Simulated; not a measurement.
# Pd2Ca, PBE: a self-consistent calculation at fixed positions

Program: an electronic-structure code (development build), plane waves with its own PAW datasets. The cell is a known structure type with other elements put in, at an estimated volume. It was generated, and needn't be a real material.

## Input

Lengths are in Å, energies in eV and positions fractional. Keys for the starting density, mixing and convergence are left out.

```yaml
crystal:
  lattice:
    - [2.010581, 3.482428, 0.0]
    - [-2.010581, 3.482428, 0.0]
    - [0.0, 0.0, 3.903371]
  atoms:
    - { symbol: Pd, position: [0.3333, 0.3334, 0.5] }
    - { symbol: Pd, position: [0.6666, 0.6667, 0.5] }
    - { symbol: Ca, position: [0.0, 0.0, 0.0] }
kpoints:
  mp_grid: { grid: [5, 5, 5], shift: [0.0, 0.0, 0.0] }
magnetization:
  spin_polarized: false
scf:
  occupations: { method: cold, width: 0.124 }
  lower_state_search: "off"
hamiltonian:
  pseudopotentials: { kind: paw }
  xc: pbe
basis:
  ecutwfc: 420
```

## Result

- Free energy: -15763.0098 eV per cell, -5254.3366 eV per atom (its zero depends on the PAW datasets)
- Energy extrapolated to zero smearing: -15763.0097 eV per cell
- Valence electrons: 46
- k-points at the start of the run: 27
- Spin: not polarised

Electrons near each atom are the smooth valence density's integral over a sphere (radii in Å: Pd 1.40, Ca 1.40). The spheres may overlap, only waves up to 11 Å⁻¹ are summed, and the values aren't ionic charges.

| Atom | Electrons |
|---|---|
| Pd 1 | 17.81 |
| Pd 2 | 17.81 |
| Ca 3 | 8.59 |

Long-wave Fourier components of the smooth valence density, as its integral over the cell times exp(-iG·r), in electrons:

| h k l | d, Å | Re | Im |
|---|---|---|---|
| 0 0 1 | 3.903 | -20.8 | 0.00 |
| 0 1 0 | 3.482 | -6.61 | 0.00 |
| 1 0 0 | 3.482 | -6.61 | 0.00 |
| 1 1 0 | 3.482 | -6.61 | 0.00 |
| 0 1 1 | 2.599 | 15.1 | 0.00 |
| 0 1 -1 | 2.599 | 15.1 | 0.00 |
| 1 0 1 | 2.599 | 15.1 | 0.00 |
| 1 0 -1 | 2.599 | 15.1 | 0.00 |
| 1 1 1 | 2.599 | 15.1 | 0.00 |
| 1 1 -1 | 2.599 | 15.1 | 0.00 |
| 1 -1 0 | 2.011 | 18.6 | 0.01 |
| 1 2 0 | 2.011 | 18.6 | 0.00 |
| 2 1 0 | 2.011 | 18.6 | 0.00 |
| 0 0 2 | 1.952 | 17.5 | 0.00 |

This state isn't known to be the ground state.
